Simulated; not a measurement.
# K4OBi2, a composed functional: a self-consistent calculation at fixed positions

Program: an electronic-structure code (development build), plane waves with its own PAW datasets. The cell is a known structure type with other elements put in, then strained and with its atoms displaced. It was generated, and needn't be a real material.

## Input

Lengths are in Å, energies in eV and positions fractional. Keys for the starting density, mixing and convergence are left out.

```yaml
crystal:
  lattice:
    - [-0.00835, 5.24289, -0.015239]
    - [5.260088, -0.00835, -0.024682]
    - [2.669159, 2.643998, -9.241065]
  atoms:
    - { symbol: K, position: [0.289314, 0.338297, 0.328524] }
    - { symbol: K, position: [0.689319, 0.663329, 0.647955] }
    - { symbol: O, position: [0.462053, 0.54378, 0.980403] }
    - { symbol: Bi, position: [0.08478, 0.140651, 0.739016] }
    - { symbol: Bi, position: [0.845893, 0.84963, 0.280997] }
    - { symbol: K, position: [0.506431, 0.980711, 0.986827] }
    - { symbol: K, position: [0.994094, 0.492159, 0.007969] }
kpoints:
  mp_grid: { grid: [4, 4, 2], shift: [0.0, 0.5, 0.0] }
magnetization:
  spin_polarized: false
scf:
  occupations: { method: cold, width: 0.168 }
  lower_state_search: "off"
hamiltonian:
  pseudopotentials: { kind: paw }
  xc: { exchange: r2scan, correlation: pbe }
basis:
  ecutwfc: 500
```

## Result

- Free energy: -31555.9333 eV per cell, -4507.9905 eV per atom (its zero depends on the PAW datasets)
- Energy extrapolated to zero smearing: -31555.9408 eV per cell
- Valence electrons: 72
- k-points at the start of the run: 16
- Spin: not polarised

Electrons near each atom are the smooth valence density's integral over a sphere (radii in Å: K 1.40, O 0.95, Bi 1.40). The spheres may overlap, only waves up to 11 Å⁻¹ are summed, and the values aren't ionic charges.

| Atom | Electrons |
|---|---|
| K 1 | 7.82 |
| K 2 | 7.83 |
| O 3 | 5.50 |
| Bi 4 | 12.78 |
| Bi 5 | 12.80 |
| K 6 | 7.94 |
| K 7 | 7.92 |

Long-wave Fourier components of the smooth valence density, as its integral over the cell times exp(-iG·r), in electrons:

| h k l | d, Å | Re | Im |
|---|---|---|---|
| 0 0 1 | 9.221 | 10.0 | 0.58 |
| 0 1 1 | 5.071 | 4.59 | 1.32 |
| 1 0 1 | 5.051 | -0.75 | -1.60 |
| 0 1 0 | 5.046 | 1.43 | 2.55 |
| 1 0 0 | 5.035 | 6.80 | 2.63 |
| 0 0 2 | 4.610 | -8.17 | 3.73 |
| 0 1 2 | 4.015 | -9.64 | 5.49 |
| 1 0 2 | 4.000 | -10.6 | -2.71 |
| 0 1 -1 | 3.978 | -10.2 | -0.91 |
| 1 0 -1 | 3.978 | -8.43 | -3.70 |
| 1 -1 0 | 3.719 | 22.9 | 7.94 |
| 1 1 1 | 3.707 | 23.8 | 4.39 |
| 1 1 2 | 3.453 | -13.8 | -1.59 |
| 1 -1 -1 | 3.452 | -14.0 | 3.20 |

This state isn't known to be the ground state.
